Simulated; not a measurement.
# Ag4S6Ge2, r2SCAN: a self-consistent calculation at fixed positions

Program: an electronic-structure code (development build), plane waves with its own PAW datasets. The cell is strained, with displaced atoms. It was generated, and needn't be a real material.

## Input

Lengths are in Å, energies in eV and positions fractional. Keys for the starting density, mixing and convergence are left out.

```yaml
crystal:
  lattice:
    - [5.992563, 3.225681, -0.151913]
    - [6.179737, -3.537444, -0.091746]
    - [0.131098, 0.05392, -6.019628]
  atoms:
    - { symbol: Ag, position: [0.017011, 0.293767, 0.038912] }
    - { symbol: Ag, position: [0.010258, 0.67774, 0.530456] }
    - { symbol: Ag, position: [0.685502, 0.002008, 0.013311] }
    - { symbol: Ag, position: [0.309568, 0.011734, 0.506251] }
    - { symbol: S, position: [0.329087, 0.680831, 0.656703] }
    - { symbol: S, position: [0.691459, 0.349285, 0.1846] }
    - { symbol: S, position: [0.950231, 0.325955, 0.629488] }
    - { symbol: S, position: [0.045952, 0.674729, 0.121796] }
    - { symbol: S, position: [0.638055, 0.081985, 0.593342] }
    - { symbol: S, position: [0.348659, 0.925231, 0.116436] }
    - { symbol: Ge, position: [0.378367, 0.607305, 0.029891] }
    - { symbol: Ge, position: [0.605893, 0.385707, 0.502303] }
kpoints:
  mp_grid: { grid: [3, 3, 3], shift: [0.0, 0.0, 0.0] }
magnetization:
  spin_polarized: false
scf:
  occupations: { method: fermi_dirac }
  lower_state_search: "off"
hamiltonian:
  pseudopotentials: { kind: paw }
  xc: r2scan
basis:
  ecutwfc: 500
```

## Result

- Free energy: -44456.7649 eV per cell, -3704.7304 eV per atom (its zero depends on the PAW datasets)
- Energy extrapolated to zero smearing: -44456.7645 eV per cell
- Valence electrons: 140
- k-points at the start of the run: 14
- Spin: not polarised

Electrons near each atom are the smooth valence density's integral over a sphere (radii in Å: Ag 1.40, S 1.32, Ge 1.40). The spheres may overlap, only waves up to 11 Å⁻¹ are summed, and the values aren't ionic charges.

| Atom | Electrons |
|---|---|
| Ag 1 | 18.25 |
| Ag 2 | 18.10 |
| Ag 3 | 18.01 |
| Ag 4 | 18.20 |
| S 5 | 5.63 |
| S 6 | 5.98 |
| S 7 | 5.43 |
| S 8 | 5.55 |
| S 9 | 5.49 |
| S 10 | 5.49 |
| Ge 11 | 13.51 |
| Ge 12 | 13.91 |

Long-wave Fourier components of the smooth valence density, as the integral over the cell of the density times exp(-iG·r), in electrons:

| h k l | d, Å | Re | Im |
|---|---|---|---|
| 1 1 0 | 6.075 | 4.25 | 0.48 |
| 0 1 0 | 6.044 | 2.21 | -2.68 |
| 0 0 1 | 6.015 | -1.54 | -4.52 |
| 1 0 0 | 5.774 | 1.60 | -3.85 |
| 1 1 1 | 4.368 | -4.04 | -2.02 |
| 0 1 1 | 4.271 | -1.06 | -6.94 |
| 0 1 -1 | 4.255 | 5.33 | -8.41 |
| 1 0 1 | 4.244 | 1.88 | 10.6 |
| 1 1 -1 | 4.186 | 4.31 | 1.28 |
| 1 0 -1 | 4.091 | 0.60 | 8.80 |
| 1 2 0 | 3.559 | -55.7 | -1.65 |
| 2 1 0 | 3.394 | -50.1 | -0.44 |
| 1 -1 0 | 3.378 | -29.3 | 0.57 |
| 1 2 1 | 3.100 | -4.30 | 47.0 |

This state isn't known to be the ground state.
